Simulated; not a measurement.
# Cu2Se2Ni2O2, PBE with spin-orbit coupling: a self-consistent calculation at fixed positions

Program: an electronic-structure code (development build), plane waves with its own PAW datasets. The cell is a known structure type with other elements put in, at an estimated volume. It was generated, and needn't be a real material.

## Input

Lengths are in Å, energies in eV and positions fractional. Keys for the starting density, mixing and convergence are left out.

```yaml
crystal:
  lattice:
    - [3.956514, 0.0, 0.0]
    - [0.0, 3.956514, 0.0]
    - [0.0, 0.0, 8.949492]
  atoms:
    - { symbol: Cu, position: [0.75, 0.25, 0.5], spin: 1, spin_axis: [-0.94565, 0.01178, -0.32499] }
    - { symbol: Cu, position: [0.25, 0.75, 0.5], spin: 1, spin_axis: [-0.94565, 0.01178, -0.32499] }
    - { symbol: Se, position: [0.25, 0.25, 0.3442] }
    - { symbol: Se, position: [0.75, 0.75, 0.6558] }
    - { symbol: Ni, position: [0.25, 0.75, 0.0], spin: 2, spin_axis: [-0.94565, 0.01178, -0.32499] }
    - { symbol: Ni, position: [0.75, 0.25, 0.0], spin: 2, spin_axis: [-0.94565, 0.01178, -0.32499] }
    - { symbol: O, position: [0.25, 0.25, 0.9256] }
    - { symbol: O, position: [0.75, 0.75, 0.0744] }
kpoints:
  mp_grid: { grid: [5, 5, 2], shift: [0.5, 0.5, 0.5] }
magnetization:
  noncollinear: true
  spin_orbit: true
scf:
  occupations: { method: methfessel_paxton, width: 0.0715 }
hamiltonian:
  pseudopotentials: { kind: paw_fr }
  xc: pbe
basis:
  ecutwfc: 420
```

## Result

- Free energy: -37000.4707 eV per cell, -4625.0588 eV per atom (its zero depends on the PAW datasets)
- Energy extrapolated to zero smearing: -37000.4708 eV per cell
- Valence electrons: 118
- k-points at the start of the run: 25
- Spin: spinor wavefunctions
- Total spin moment of the cell: about (-3.9, 0.1, 0.0) μB

Electrons near each atom are the smooth valence density's integral over a sphere (radii in Å: Cu 1.40, Se 1.40, Ni 1.38, O 0.95). The spheres may overlap, only waves up to 11 Å⁻¹ are summed, and the values aren't ionic charges. The spin moments are the program's own, under a smooth weight round each atom that overlaps its neighbours', so an atom can show some of a neighbour's spin and they needn't add up to the total.

| Atom | Electrons | Spin moment (x, y, z), μB |
|---|---|---|
| Cu 1 | 18.63 | -0.01, 0.00, 0.00 |
| Cu 2 | 18.63 | -0.01, 0.00, 0.00 |
| Se 3 | 15.02 | -0.01, 0.00, 0.00 |
| Se 4 | 15.02 | -0.01, 0.00, 0.00 |
| Ni 5 | 17.32 | -1.47, 0.03, -0.01 |
| Ni 6 | 17.32 | -1.47, 0.03, -0.01 |
| O 7 | 5.55 | -0.55, 0.01, 0.00 |
| O 8 | 5.55 | -0.55, 0.01, 0.00 |

Long-wave Fourier components of the smooth valence density, as its integral over the cell times exp(-iG·r), in electrons:

| h k l | d, Å | Re | Im |
|---|---|---|---|
| 0 0 1 | 8.950 | -8.64 | 0.00 |
| 0 0 2 | 4.475 | 60.5 | 0.00 |
| 0 1 1 | 3.619 | -15.5 | 0.00 |
| 0 1 -1 | 3.619 | 15.5 | 0.00 |
| 1 0 1 | 3.619 | -15.5 | 0.00 |
| 1 0 -1 | 3.619 | 15.5 | 0.00 |
| 0 0 3 | 2.983 | 20.4 | 0.00 |
| 0 1 2 | 2.964 | 27.0 | 0.00 |
| 0 1 -2 | 2.964 | -27.0 | 0.00 |
| 1 0 2 | 2.964 | 27.0 | 0.00 |
| 1 0 -2 | 2.964 | -27.0 | 0.00 |
| 1 1 0 | 2.798 | 24.9 | 0.00 |
| 1 -1 0 | 2.798 | -24.9 | 0.00 |
| 1 1 1 | 2.670 | 1.91 | 0.00 |

This state isn't known to be the ground state.
